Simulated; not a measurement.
# C4Ba2, a composed functional: a self-consistent calculation at fixed positions

Program: an electronic-structure code (development build), plane waves with its own PAW datasets. The cell is a known structure type with other elements put in, then strained and with its atoms displaced. It was generated, and needn't be a real material.

## Input

Lengths are in Å, energies in eV and positions fractional. Keys for the starting density, mixing and convergence are left out.

```yaml
crystal:
  lattice:
    - [3.736556, 2.401069, -0.028289]
    - [3.66416, -2.286911, -0.027391]
    - [2.447343, 0.038331, -7.797225]
  atoms:
    - { symbol: C, position: [0.41782, 0.119339, 0.937582] }
    - { symbol: C, position: [0.897513, 0.59239, 0.565248] }
    - { symbol: C, position: [0.540785, 0.900944, 0.067535] }
    - { symbol: C, position: [0.106412, 0.427004, 0.449825] }
    - { symbol: Ba, position: [0.200319, 0.808951, 0.762752] }
    - { symbol: Ba, position: [0.839066, 0.148473, 0.263406] }
kpoints:
  mp_grid: { grid: [5, 5, 3], shift: [0.0, 0.5, 0.0] }
magnetization:
  spin_polarized: false
scf:
  occupations: { method: fermi_dirac, width: 0.0132 }
  lower_state_search: "off"
hamiltonian:
  pseudopotentials: { kind: paw }
  xc: { exchange: { b88: 0.49, slater: 0.51 }, correlation: pbe }
basis:
  ecutwfc: 420
```

## Result

- Free energy: -12660.5164 eV per cell, -2110.0861 eV per atom (its zero depends on the PAW datasets)
- Energy extrapolated to zero smearing: -12660.5164 eV per cell
- Valence electrons: 36
- k-points at the start of the run: 38
- Spin: not polarised

Electrons near each atom are the smooth valence density's integral over a sphere (radii in Å: C 1.06, Ba 1.40). The spheres may overlap, only waves up to 11 Å⁻¹ are summed, and the values aren't ionic charges.

| Atom | Electrons |
|---|---|
| C 1 | 4.11 |
| C 2 | 4.17 |
| C 3 | 4.07 |
| C 4 | 4.16 |
| Ba 5 | 7.36 |
| Ba 6 | 7.34 |

Long-wave Fourier components of the smooth valence density, as its integral over the cell times exp(-iG·r), in electrons:

| h k l | d, Å | Re | Im |
|---|---|---|---|
| 0 0 1 | 7.779 | -0.17 | 0.23 |
| 1 0 0 | 3.955 | 3.48 | -1.34 |
| 0 0 2 | 3.889 | -1.65 | 1.12 |
| 0 1 0 | 3.850 | 4.18 | 0.66 |
| 1 0 1 | 3.800 | -0.97 | -1.94 |
| 0 1 1 | 3.706 | 0.75 | -1.26 |
| 1 1 1 | 3.656 | 0.47 | -1.03 |
| 1 1 0 | 3.521 | -2.01 | 0.14 |
| 1 0 -1 | 3.303 | -15.2 | -0.59 |
| 0 1 -1 | 3.241 | 14.1 | 1.26 |
| 1 1 2 | 3.131 | -15.7 | 1.66 |
| 1 0 2 | 3.048 | 0.40 | 0.20 |
| 0 1 2 | 2.999 | 0.05 | -0.14 |
| 1 1 -1 | 2.892 | 0.17 | -0.42 |

This state isn't known to be the ground state.
